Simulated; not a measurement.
# GdCuGa3, a composed functional +U: a self-consistent calculation at fixed positions

Program: an electronic-structure code (development build), plane waves with its own PAW datasets. The cell is a known structure type with other elements put in, at an estimated volume. It was generated, and needn't be a real material.

## Input

Lengths are in Å, energies in eV and positions fractional. Keys for the starting density, mixing and convergence are left out.

```yaml
crystal:
  lattice:
    - [0.0, 4.149634, 0.0]
    - [4.149634, 0.0, 0.0]
    - [2.074817, 2.074817, -5.207772]
  atoms:
    - { symbol: Gd, position: [0.1352, 0.1352, 0.7296] }
    - { symbol: Cu, position: [0.52181, 0.52181, 0.95638] }
    - { symbol: Ga, position: [0.884, 0.384, 0.232] }
    - { symbol: Ga, position: [0.384, 0.884, 0.232] }
    - { symbol: Ga, position: [0.75099, 0.75099, 0.49802] }
kpoints:
  mp_grid: { grid: [5, 5, 4], shift: [0.0, 0.0, 0.5] }
magnetization:
  spin_polarized: false
scf:
  occupations: { method: gaussian, width: 0.0638 }
hamiltonian:
  pseudopotentials: { kind: paw }
  xc: { exchange: rpbe, correlation: pbe }
  hubbard:
    projectors: all-electron-ortho-atomic
    sites:
      - { species: Cu, l: d, u_eff: 6.88 }
      - { species: Gd, l: f, u_eff: 4.29 }
basis:
  ecutwfc: 420
```

## Result

- Free energy: -27332.3066 eV per cell, -5466.4613 eV per atom (its zero depends on the PAW datasets)
- Energy extrapolated to zero smearing: -27332.3058 eV per cell
- Valence electrons: 76
- k-points at the start of the run: 30
- Spin: not polarised

Electrons near each atom are the smooth valence density's integral over a sphere (radii in Å: Gd 1.40, Cu 1.40, Ga 1.40). The spheres may overlap, only waves up to 11 Å⁻¹ are summed, and the values aren't ionic charges.

| Atom | Electrons |
|---|---|
| Gd 1 | 15.90 |
| Cu 2 | 18.86 |
| Ga 3 | 12.29 |
| Ga 4 | 12.29 |
| Ga 5 | 12.45 |

Eigenvalues of the Hubbard occupation matrices (for one spin):

- Gd 1 4f: 0.00 0.00 0.00 0.95 0.97 0.97 0.98
- Cu 2 3d: 0.98 0.98 0.98 0.98 0.99

Long-wave Fourier components of the smooth valence density, as its integral over the cell times exp(-iG·r), in electrons:

| h k l | d, Å | Re | Im |
|---|---|---|---|
| 0 0 1 | 5.208 | 6.01 | -3.35 |
| 0 1 0 | 3.855 | -7.52 | 2.95 |
| 0 1 1 | 3.855 | -7.52 | -2.95 |
| 1 0 0 | 3.855 | -7.52 | 2.95 |
| 1 0 1 | 3.855 | -7.52 | -2.95 |
| 1 1 1 | 2.934 | 15.8 | 0.00 |
| 1 -1 0 | 2.934 | 15.8 | 0.00 |
| 0 1 2 | 2.663 | -20.7 | 8.29 |
| 0 1 -1 | 2.663 | -20.7 | -8.28 |
| 1 0 2 | 2.663 | -20.7 | 8.29 |
| 1 0 -1 | 2.663 | -20.7 | -8.28 |
| 0 0 2 | 2.604 | -5.25 | 1.23 |
| 1 1 0 | 2.556 | 1.67 | -29.0 |
| 1 1 2 | 2.556 | 1.66 | 29.0 |

This state isn't known to be the ground state.
